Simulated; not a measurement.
# Cu2FeSnS4, r2SCAN: a self-consistent calculation at fixed positions

Program: an electronic-structure code (development build), plane waves with its own PAW datasets. The cell is strained, with displaced atoms. It was generated, and needn't be a real material.

## Input

Lengths are in Å, energies in eV and positions fractional. Keys for the starting density, mixing and convergence are left out.

```yaml
crystal:
  lattice:
    - [0.009104, 5.54618, 0.018414]
    - [5.504446, 0.009104, -0.003336]
    - [2.760058, 2.759521, -5.477384]
  atoms:
    - { symbol: Cu, position: [0.761222, 0.256881, 0.497627] }
    - { symbol: Cu, position: [0.266163, 0.736471, 0.499961] }
    - { symbol: Fe, position: [0.014828, 0.002872, 0.994238] }
    - { symbol: Sn, position: [0.482734, 0.500464, 0.00927] }
    - { symbol: S, position: [0.626785, 0.613811, 0.261359] }
    - { symbol: S, position: [0.381795, 0.891436, 0.730356] }
    - { symbol: S, position: [0.110272, 0.111674, 0.260932] }
    - { symbol: S, position: [0.884584, 0.387386, 0.738291] }
kpoints:
  mp_grid: { grid: [4, 4, 4], shift: [0.5, 0.0, 0.5] }
magnetization:
  spin_polarized: true
scf:
  occupations: { method: fermi_dirac, width: 0.0172 }
hamiltonian:
  pseudopotentials: { kind: paw }
  xc: r2scan
basis:
  ecutwfc: 500
```

## Result

- Free energy: -27413.8080 eV per cell, -3426.7260 eV per atom (its zero depends on the PAW datasets)
- Energy extrapolated to zero smearing: -27413.8080 eV per cell
- Valence electrons: 92
- k-points at the start of the run: 32
- Spin: collinear
- Total spin moment of the cell: about 4.0 μB

Electrons near each atom are the smooth valence density's integral over a sphere (radii in Å: Cu 1.40, Fe 1.40, Sn 1.40, S 1.32). The spheres may overlap, only waves up to 11 Å⁻¹ are summed, and the values aren't ionic charges. The spin moments are the program's own, from other spheres that don't overlap.

| Atom | Electrons | Spin moment, μB |
|---|---|---|
| Cu 1 | 18.64 | 0.07 |
| Cu 2 | 18.61 | 0.07 |
| Fe 3 | 15.22 | 3.32 |
| Sn 4 | 12.30 | 0.00 |
| S 5 | 5.45 | 0.04 |
| S 6 | 5.44 | 0.05 |
| S 7 | 5.44 | 0.05 |
| S 8 | 5.41 | 0.05 |

Long-wave Fourier components of the smooth valence density, as the integral over the cell of the density times exp(-iG·r), in electrons:

| h k l | d, Å | Re | Im |
|---|---|---|---|
| 0 0 1 | 5.485 | -10.8 | -0.42 |
| 1 0 0 | 4.963 | 2.69 | -2.12 |
| 1 0 1 | 4.936 | 4.13 | -1.50 |
| 0 1 1 | 4.922 | 4.77 | 0.83 |
| 0 1 0 | 4.917 | 0.77 | -0.31 |
| 1 1 1 | 3.913 | -9.64 | 0.67 |
| 1 -1 0 | 3.900 | -9.50 | 2.98 |
| 1 1 0 | 3.191 | 49.8 | -13.9 |
| 1 -1 -1 | 3.187 | 49.8 | 8.32 |
| 1 1 2 | 3.180 | 49.8 | 9.53 |
| 1 -1 1 | 3.170 | 49.9 | -14.4 |
| 1 0 -1 | 3.062 | 3.36 | -2.65 |
| 0 1 2 | 3.047 | 1.92 | 1.38 |
| 0 1 -1 | 3.044 | 5.20 | -1.15 |

This state isn't known to be the ground state.
